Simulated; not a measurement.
# Pt6As4, a composed functional: a self-consistent calculation at fixed positions

Program: an electronic-structure code (development build), plane waves with its own PAW datasets. The cell is a known structure type with other elements put in, at an estimated volume. It was generated, and needn't be a real material.

## Input

Lengths are in Å, energies in eV and positions fractional. Keys for the starting density, mixing and convergence are left out.

```yaml
crystal:
  lattice:
    - [6.095263, 0.0, 0.0]
    - [0.0, 6.095263, 0.0]
    - [0.0, 0.0, 6.095263]
  atoms:
    - { symbol: Pt, position: [0.0, 0.5, 0.5] }
    - { symbol: Pt, position: [0.0, 0.5, 0.0] }
    - { symbol: Pt, position: [0.5, 0.0, 0.5] }
    - { symbol: Pt, position: [0.0, 0.0, 0.5] }
    - { symbol: Pt, position: [0.5, 0.0, 0.0] }
    - { symbol: Pt, position: [0.5, 0.5, 0.0] }
    - { symbol: As, position: [0.25, 0.25, 0.25] }
    - { symbol: As, position: [0.25, 0.75, 0.75] }
    - { symbol: As, position: [0.75, 0.75, 0.25] }
    - { symbol: As, position: [0.75, 0.25, 0.75] }
kpoints:
  mp_grid: { grid: [3, 3, 3], shift: [0.5, 0.5, 0.5] }
magnetization:
  spin_polarized: false
scf:
  occupations: { method: fermi_dirac }
  lower_state_search: "off"
hamiltonian:
  pseudopotentials: { kind: paw }
  xc: { exchange: { rpbe: 0.15, rpw86: 0.85 }, correlation: pbe }
basis:
  ecutwfc: 420
```

## Result

- Free energy: -95087.8274 eV per cell, -9508.7827 eV per atom (its zero depends on the PAW datasets)
- Energy extrapolated to zero smearing: -95087.6579 eV per cell
- Valence electrons: 168
- k-points at the start of the run: 4
- Spin: not polarised

Electrons near each atom are the smooth valence density's integral over a sphere (radii in Å: Pt 1.40, As 1.40). The spheres may overlap, only waves up to 11 Å⁻¹ are summed, and the values aren't ionic charges.

| Atom | Electrons |
|---|---|
| Pt 1 | 16.84 |
| Pt 2 | 16.84 |
| Pt 3 | 16.84 |
| Pt 4 | 16.84 |
| Pt 5 | 16.84 |
| Pt 6 | 16.84 |
| As 7 | 14.02 |
| As 8 | 14.02 |
| As 9 | 14.02 |
| As 10 | 14.02 |

Long-wave Fourier components of the smooth valence density, as its integral over the cell times exp(-iG·r), in electrons:

| h k l | d, Å | Re | Im |
|---|---|---|---|
| 0 1 1 | 4.310 | -27.7 | 0.00 |
| 0 1 -1 | 4.310 | -27.7 | 0.00 |
| 1 0 1 | 4.310 | -27.7 | 0.00 |
| 1 0 -1 | 4.310 | -27.7 | 0.00 |
| 1 1 0 | 4.310 | -27.7 | 0.00 |
| 1 -1 0 | 4.310 | -27.7 | 0.00 |
| 1 1 1 | 3.519 | 0.00 | 43.7 |
| 1 1 -1 | 3.519 | 0.00 | -43.7 |
| 1 -1 1 | 3.519 | 0.00 | -43.7 |
| 1 -1 -1 | 3.519 | 0.00 | 43.7 |
| 0 0 2 | 3.048 | 25.5 | 0.00 |
| 0 2 0 | 3.048 | 25.5 | 0.00 |
| 2 0 0 | 3.048 | 25.5 | 0.00 |
| 1 2 1 | 2.488 | -17.7 | 0.00 |

This state isn't known to be the ground state.
